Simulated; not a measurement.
# PtGeHf, HSE06: a self-consistent calculation at fixed positions

Program: an electronic-structure code (development build), plane waves with its own PAW datasets. The cell is a known structure type with other elements put in, then strained and with its atoms displaced. It was generated, and needn't be a real material.

## Input

Lengths are in Å, energies in eV and positions fractional. Keys for the starting density, mixing and convergence are left out.

```yaml
crystal:
  lattice:
    - [0.026974, 2.941087, 2.898232]
    - [3.03831, -0.021817, 2.947023]
    - [3.036337, 2.987905, -0.019843]
  atoms:
    - { symbol: Pt, position: [0.496854, 0.492681, 0.505363] }
    - { symbol: Ge, position: [0.987127, 0.006614, 0.005954] }
    - { symbol: Hf, position: [0.259246, 0.234781, 0.254214] }
kpoints:
  mp_grid: { grid: [4, 3, 3], shift: [0, 0, 0] }
magnetization:
  spin_polarized: false
scf:
  occupations: { method: fermi_dirac, width: 0.1333 }
hamiltonian:
  pseudopotentials: { kind: paw }
  xc: hse06
basis:
  ecutwfc: 420
```

## Result

The hybrid ran on the mesh above. Its free energy and density were then corrected to a 5×5×5 mesh, by adding the change that a PBE run showed between the two meshes.

- Free energy: -32543.0949 eV per cell, -10847.6983 eV per atom (its zero depends on the PAW datasets)
- Valence electrons: 58
- k-points at the start of the run: 19
- Spin: not polarised

Electrons near each atom are the smooth valence density's integral over a sphere (radii in Å: Pt 1.40, Ge 1.40, Hf 1.40). The spheres may overlap, only waves up to 11 Å⁻¹ are summed, and the values aren't ionic charges.

| Atom | Electrons |
|---|---|
| Pt 1 | 17.32 |
| Ge 2 | 13.35 |
| Hf 3 | 24.58 |

Long-wave Fourier components of the smooth valence density, as the integral over the cell of the density times exp(-iG·r), in electrons:

| h k l | d, Å | Re | Im |
|---|---|---|---|
| 0 1 0 | 3.466 | 0.02 | -19.8 |
| 0 0 1 | 3.462 | -2.30 | -18.9 |
| 1 1 1 | 3.430 | -1.97 | 18.4 |
| 1 0 0 | 3.389 | -2.85 | -18.0 |
| 0 1 1 | 3.024 | 3.17 | -1.86 |
| 1 0 1 | 2.975 | 3.17 | 1.75 |
| 1 1 0 | 2.932 | 3.03 | 0.44 |
| 1 1 2 | 2.130 | 27.7 | -0.49 |
| 1 2 1 | 2.115 | 27.5 | 1.61 |
| 0 1 -1 | 2.113 | 27.4 | 2.10 |
| 1 -1 0 | 2.112 | 27.3 | -1.21 |
| 1 0 -1 | 2.095 | 27.1 | 0.87 |
| 2 1 1 | 2.064 | 26.7 | 0.38 |
| 1 2 2 | 1.821 | 2.30 | -11.4 |

This state isn't known to be the ground state.
